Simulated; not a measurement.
# LiN4H12, r2SCAN: a self-consistent calculation at fixed positions

Program: an electronic-structure code (development build), plane waves with its own PAW datasets. The system is an isolated atom, molecule or cluster in a periodic box.

## Input

Lengths are in Å, energies in eV and positions fractional. Keys for the starting density, mixing and convergence are left out.

```yaml
crystal:
  lattice:
    - [15.099889, 0.0, 0.0]
    - [0.0, 15.214814, 0.0]
    - [0.0, 0.0, 14.72905]
  atoms:
    - { symbol: Li, position: [0.512054013, 0.497050747, 0.523260656] }
    - { symbol: "N", position: [0.561139076, 0.394359532, 0.571774142] }
    - { symbol: H, position: [0.508787699, 0.362199248, 0.613153552] }
    - { symbol: H, position: [0.581926192, 0.35282461, 0.531455432] }
    - { symbol: H, position: [0.605693077, 0.412675972, 0.621250639] }
    - { symbol: "N", position: [0.537453836, 0.484688237, 0.38938454] }
    - { symbol: H, position: [0.507029821, 0.430688665, 0.364460778] }
    - { symbol: H, position: [0.516709851, 0.549233623, 0.368247316] }
    - { symbol: H, position: [0.608991329, 0.478388472, 0.383558691] }
    - { symbol: "N", position: [0.572913669, 0.594145035, 0.566138187] }
    - { symbol: H, position: [0.563875159, 0.596134209, 0.635539222] }
    - { symbol: H, position: [0.644490046, 0.581680695, 0.549648441] }
    - { symbol: H, position: [0.551437167, 0.64717539, 0.541524226] }
    - { symbol: "N", position: [0.390133325, 0.499276477, 0.534150588] }
    - { symbol: H, position: [0.375398552, 0.449637591, 0.574428206] }
    - { symbol: H, position: [0.378382517, 0.563708442, 0.57568497] }
    - { symbol: H, position: [0.355509954, 0.50038227, 0.481268656] }
kpoints:
  mp_grid: { grid: [1, 1, 1], shift: [0.0, 0.0, 0.0] }
magnetization:
  spin_polarized: false
scf:
  occupations: { method: fermi_dirac, width: 0.0215 }
  lower_state_search: "off"
hamiltonian:
  pseudopotentials: { kind: paw }
  xc: r2scan
total_charge: 1
basis:
  ecutwfc: 500
```

## Result

- Free energy: -1936.7279 eV per cell, -113.9252 eV per atom (its zero depends on the PAW datasets)
- Energy extrapolated to zero smearing: -1936.7279 eV per cell
- Valence electrons: 34
- k-points at the start of the run: 1
- Spin: not polarised

Electrons near each atom are the smooth valence density's integral over a sphere (radii in Å: Li 1.40, N 1.02, H 0.66). The spheres may overlap, only waves up to 11 Å⁻¹ are summed, and the values aren't ionic charges.

| Atom | Electrons |
|---|---|
| Li 1 | 4.39 |
| N 2 | 5.51 |
| H 3 | 0.81 |
| H 4 | 1.16 |
| H 5 | 0.93 |
| N 6 | 5.38 |
| H 7 | 0.96 |
| H 8 | 0.85 |
| H 9 | 0.83 |
| N 10 | 5.49 |
| H 11 | 0.93 |
| H 12 | 0.78 |
| H 13 | 1.11 |
| N 14 | 5.50 |
| H 15 | 1.02 |
| H 16 | 0.72 |
| H 17 | 1.12 |

Long-wave Fourier components of the smooth valence density, as its integral over the cell times exp(-iG·r), in electrons:

| h k l | d, Å | Re | Im |
|---|---|---|---|
| 0 1 0 | 15.215 | -29.9 | -1.21 |
| 1 0 0 | 15.100 | -29.5 | 3.41 |
| 0 0 1 | 14.729 | -29.4 | 3.76 |
| 1 1 0 | 10.718 | 26.0 | -0.83 |
| 1 -1 0 | 10.718 | 25.9 | -3.40 |
| 0 1 1 | 10.583 | 25.8 | -1.50 |
| 0 1 -1 | 10.583 | 25.9 | 3.23 |
| 1 0 1 | 10.544 | 25.0 | -5.22 |
| 1 0 -1 | 10.544 | 25.8 | 0.41 |
| 1 1 1 | 8.666 | -22.3 | 1.80 |
| 1 1 -1 | 8.666 | -22.2 | -1.16 |
| 1 -1 1 | 8.666 | -22.4 | 3.92 |
| 1 -1 -1 | 8.666 | -22.2 | 0.53 |
| 0 2 0 | 7.607 | 20.0 | 1.65 |

This state isn't known to be the ground state.
